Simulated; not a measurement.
# SnTmPd2, a composed functional: a self-consistent calculation at fixed positions

Program: an electronic-structure code (development build), plane waves with its own PAW datasets. The cell matches entry 1522425 of the Crystallography Open Database, at 0.988 times its volume per atom.

## Input

Lengths are in Å, energies in eV and positions fractional. Keys for the starting density, mixing and convergence are left out.

```yaml
crystal:
  lattice:
    - [0.0, 3.35690519, 3.35690519]
    - [3.35690519, 0.0, 3.35690519]
    - [3.35690519, 3.35690519, 0.0]
  atoms:
    - { symbol: Sn, position: [0.0, 0.0, 0.0] }
    - { symbol: Tm, position: [0.5, 0.5, 0.5] }
    - { symbol: Pd, position: [0.25, 0.25, 0.25] }
    - { symbol: Pd, position: [0.75, 0.75, 0.75] }
kpoints:
  mp_grid: { grid: [5, 5, 5], shift: [0.0, 0.0, 0.0] }
magnetization:
  spin_polarized: false
scf:
  occupations: { method: fermi_dirac, width: 0.1261 }
  lower_state_search: "off"
hamiltonian:
  pseudopotentials: { kind: paw }
  xc: { exchange: { pbe: 0.84, slater: 0.16 }, correlation: lda }
basis:
  ecutwfc: 420
```

## Result

- Free energy: -32985.5281 eV per cell, -8246.3820 eV per atom (its zero depends on the PAW datasets)
- Energy extrapolated to zero smearing: -32985.2326 eV per cell
- Valence electrons: 73
- k-points at the start of the run: 10
- Spin: not polarised

Electrons near each atom are the smooth valence density's integral over a sphere (radii in Å: Sn 1.40, Tm 1.40, Pd 1.40). The spheres may overlap, only waves up to 11 Å⁻¹ are summed, and the values aren't ionic charges.

| Atom | Electrons |
|---|---|
| Sn 1 | 12.35 |
| Tm 2 | 21.01 |
| Pd 3 | 17.38 |
| Pd 4 | 17.38 |

Long-wave Fourier components of the smooth valence density, as its integral over the cell times exp(-iG·r), in electrons:

| h k l | d, Å | Re | Im |
|---|---|---|---|
| 1 1 1 | 3.876 | -8.06 | 0.00 |
| 0 0 1 | 3.876 | -8.06 | 0.00 |
| 0 1 0 | 3.876 | -8.06 | 0.00 |
| 1 0 0 | 3.876 | -8.06 | 0.00 |
| 0 1 1 | 3.357 | 0.32 | 0.00 |
| 1 0 1 | 3.357 | 0.32 | 0.00 |
| 1 1 0 | 3.357 | 0.32 | 0.00 |
| 1 2 1 | 2.374 | 38.6 | 0.00 |
| 2 1 1 | 2.374 | 38.6 | 0.00 |
| 0 1 -1 | 2.374 | 38.6 | 0.00 |
| 1 0 -1 | 2.374 | 38.6 | 0.00 |
| 1 1 2 | 2.374 | 38.6 | 0.00 |
| 1 -1 0 | 2.374 | 38.6 | 0.00 |
| 0 1 2 | 2.024 | -6.50 | 0.00 |

This state isn't known to be the ground state.
